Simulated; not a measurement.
# Au2Ga4Te4, r2SCAN: a self-consistent calculation at fixed positions

Program: an electronic-structure code (development build), plane waves with its own PAW datasets. The cell is a known structure type with other elements put in, at an estimated volume. It was generated, and needn't be a real material.

## Input

Lengths are in Å, energies in eV and positions fractional. Keys for the starting density, mixing and convergence are left out.

```yaml
crystal:
  lattice:
    - [0.0, 7.240066, 0.0]
    - [7.240066, 0.0, 0.0]
    - [3.620033, 3.620033, -5.344547]
  atoms:
    - { symbol: Au, position: [0.021, 0.021, 0.958] }
    - { symbol: Au, position: [0.771, 0.271, 0.458] }
    - { symbol: Ga, position: [0.61, 0.41, 0.18] }
    - { symbol: Ga, position: [0.16, 0.46, 0.68] }
    - { symbol: Ga, position: [0.21, 0.41, 0.18] }
    - { symbol: Ga, position: [0.16, 0.86, 0.68] }
    - { symbol: Te, position: [0.95, 0.67, 0.66] }
    - { symbol: Te, position: [0.42, 0.64, 0.16] }
    - { symbol: Te, position: [0.39, 0.67, 0.66] }
    - { symbol: Te, position: [0.42, 0.2, 0.16] }
kpoints:
  mp_grid: { grid: [3, 3, 4], shift: [0.0, 0.0, 0.0] }
magnetization:
  spin_polarized: false
scf:
  occupations: { method: fermi_dirac }
  lower_state_search: "off"
hamiltonian:
  pseudopotentials: { kind: paw }
  xc: r2scan
basis:
  ecutwfc: 500
```

## Result

- Free energy: -69454.6718 eV per cell, -6945.4672 eV per atom (its zero depends on the PAW datasets)
- Energy extrapolated to zero smearing: -69454.6058 eV per cell
- Valence electrons: 154
- k-points at the start of the run: 14
- Spin: not polarised

Electrons near each atom are the smooth valence density's integral over a sphere (radii in Å: Au 1.40, Ga 1.40, Te 1.40). The spheres may overlap, only waves up to 11 Å⁻¹ are summed, and the values aren't ionic charges.

| Atom | Electrons |
|---|---|
| Au 1 | 17.74 |
| Au 2 | 17.74 |
| Ga 3 | 12.90 |
| Ga 4 | 12.90 |
| Ga 5 | 12.90 |
| Ga 6 | 12.90 |
| Te 7 | 14.69 |
| Te 8 | 14.69 |
| Te 9 | 14.69 |
| Te 10 | 14.69 |

Long-wave Fourier components of the smooth valence density, as its integral over the cell times exp(-iG·r), in electrons:

| h k l | d, Å | Re | Im |
|---|---|---|---|
| 0 1 0 | 5.994 | -26.8 | -3.63 |
| 0 1 1 | 5.994 | -26.8 | 3.63 |
| 1 0 0 | 5.994 | 3.63 | -26.8 |
| 1 0 1 | 5.994 | 3.63 | 26.8 |
| 1 1 0 | 3.697 | 36.2 | 10.9 |
| 1 1 2 | 3.697 | 36.2 | -10.9 |
| 1 -1 1 | 3.697 | 36.2 | -10.9 |
| 1 -1 -1 | 3.697 | 36.2 | 10.9 |
| 0 2 1 | 3.620 | 32.6 | 0.00 |
| 2 0 1 | 3.620 | 32.6 | 0.00 |
| 0 1 2 | 3.197 | 44.1 | 16.4 |
| 0 1 -1 | 3.197 | 44.1 | -16.4 |
| 1 0 2 | 3.197 | -16.4 | 44.1 |
| 1 0 -1 | 3.197 | -16.4 | -44.1 |

This state isn't known to be the ground state.
